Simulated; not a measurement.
# Cu2W2O8, PBE +U: a self-consistent calculation at fixed positions

Program: an electronic-structure code (development build), plane waves with its own PAW datasets. The cell matches entry 4000806 of the Crystallography Open Database, at 1.048 times its volume per atom.

## Input

Lengths are in Å, energies in eV and positions fractional. Keys for the starting density, mixing and convergence are left out.

```yaml
crystal:
  lattice:
    - [4.69291244, 0.0, 0.0]
    - [0.54125939, 5.81254789, 0.0]
    - [-0.12742984, -0.10400591, 4.93091014]
  atoms:
    - { symbol: Cu, position: [0.4977, 0.6621, 0.2458], spin: 1.0 }
    - { symbol: Cu, position: [0.5023, 0.3379, 0.7542], spin: -1.0 }
    - { symbol: W, position: [0.01607, 0.1769, 0.25208], spin: 1.0 }
    - { symbol: W, position: [0.98393, 0.8231, 0.74792], spin: -1.0 }
    - { symbol: O, position: [0.2526, 0.358, 0.4232], spin: 0.0 }
    - { symbol: O, position: [0.7474, 0.642, 0.5768], spin: 0.0 }
    - { symbol: O, position: [0.2178, 0.888, 0.4306], spin: 0.0 }
    - { symbol: O, position: [0.7822, 0.112, 0.5694], spin: 0.0 }
    - { symbol: O, position: [0.7388, 0.387, 0.0941], spin: 0.0 }
    - { symbol: O, position: [0.2612, 0.613, 0.9059], spin: 0.0 }
    - { symbol: O, position: [0.7763, 0.904, 0.0613], spin: 0.0 }
    - { symbol: O, position: [0.2237, 0.096, 0.9387], spin: 0.0 }
kpoints:
  mp_grid: { grid: [4, 3, 4], shift: [0.0, 0.5, 0.0] }
magnetization:
  spin_polarized: true
scf:
  occupations: { method: gaussian, width: 0.0103 }
hamiltonian:
  pseudopotentials: { kind: paw }
  xc: pbe
  hubbard:
    projectors: all-electron-ortho-atomic
    sites:
      - { species: Cu, l: d, u_eff: 3.11 }
      - { species: W, l: d, u_eff: 0.52 }
basis:
  ecutwfc: 420
```

## Result

- Free energy: -38556.2783 eV per cell, -3213.0232 eV per atom (its zero depends on the PAW datasets)
- Energy extrapolated to zero smearing: -38556.2783 eV per cell
- Valence electrons: 114
- k-points at the start of the run: 26
- Spin: collinear
- Total spin moment of the cell: about 0.0 μB

Electrons near each atom are the smooth valence density's integral over a sphere (radii in Å: Cu 1.40, W 1.40, O 0.95). The spheres may overlap, only waves up to 11 Å⁻¹ are summed, and the values aren't ionic charges. The spin moments are the program's own, from other spheres that don't overlap.

| Atom | Electrons | Spin moment, μB |
|---|---|---|
| Cu 1 | 18.70 | 0.65 |
| Cu 2 | 18.70 | -0.65 |
| W 3 | 13.39 | 0.00 |
| W 4 | 13.39 | 0.00 |
| O 5 | 5.76 | -0.05 |
| O 6 | 5.76 | 0.05 |
| O 7 | 5.76 | 0.05 |
| O 8 | 5.76 | -0.05 |
| O 9 | 5.74 | -0.01 |
| O 10 | 5.74 | 0.01 |
| O 11 | 5.74 | 0.00 |
| O 12 | 5.74 | 0.00 |

Long-wave Fourier components of the smooth valence density, as its integral over the cell times exp(-iG·r), in electrons:

| h k l | d, Å | Re | Im |
|---|---|---|---|
| 0 1 0 | 5.811 | -5.96 | 0.00 |
| 0 0 1 | 4.931 | 0.26 | 0.00 |
| 1 0 0 | 4.671 | -10.2 | 0.00 |
| 1 1 0 | 3.817 | 26.0 | 0.00 |
| 0 1 -1 | 3.800 | -9.16 | 0.00 |
| 0 1 1 | 3.721 | 8.14 | 0.00 |
| 1 -1 0 | 3.487 | 28.3 | 0.00 |
| 1 0 -1 | 3.432 | -0.07 | 0.00 |
| 1 0 1 | 3.352 | -3.29 | 0.00 |
| 1 1 -1 | 3.068 | 40.0 | 0.00 |
| 1 1 1 | 2.971 | -35.7 | 0.00 |
| 0 2 0 | 2.906 | -17.1 | 0.00 |
| 1 -1 -1 | 2.854 | -33.9 | 0.00 |
| 1 -1 1 | 2.840 | 32.5 | 0.00 |

This state isn't known to be the ground state.
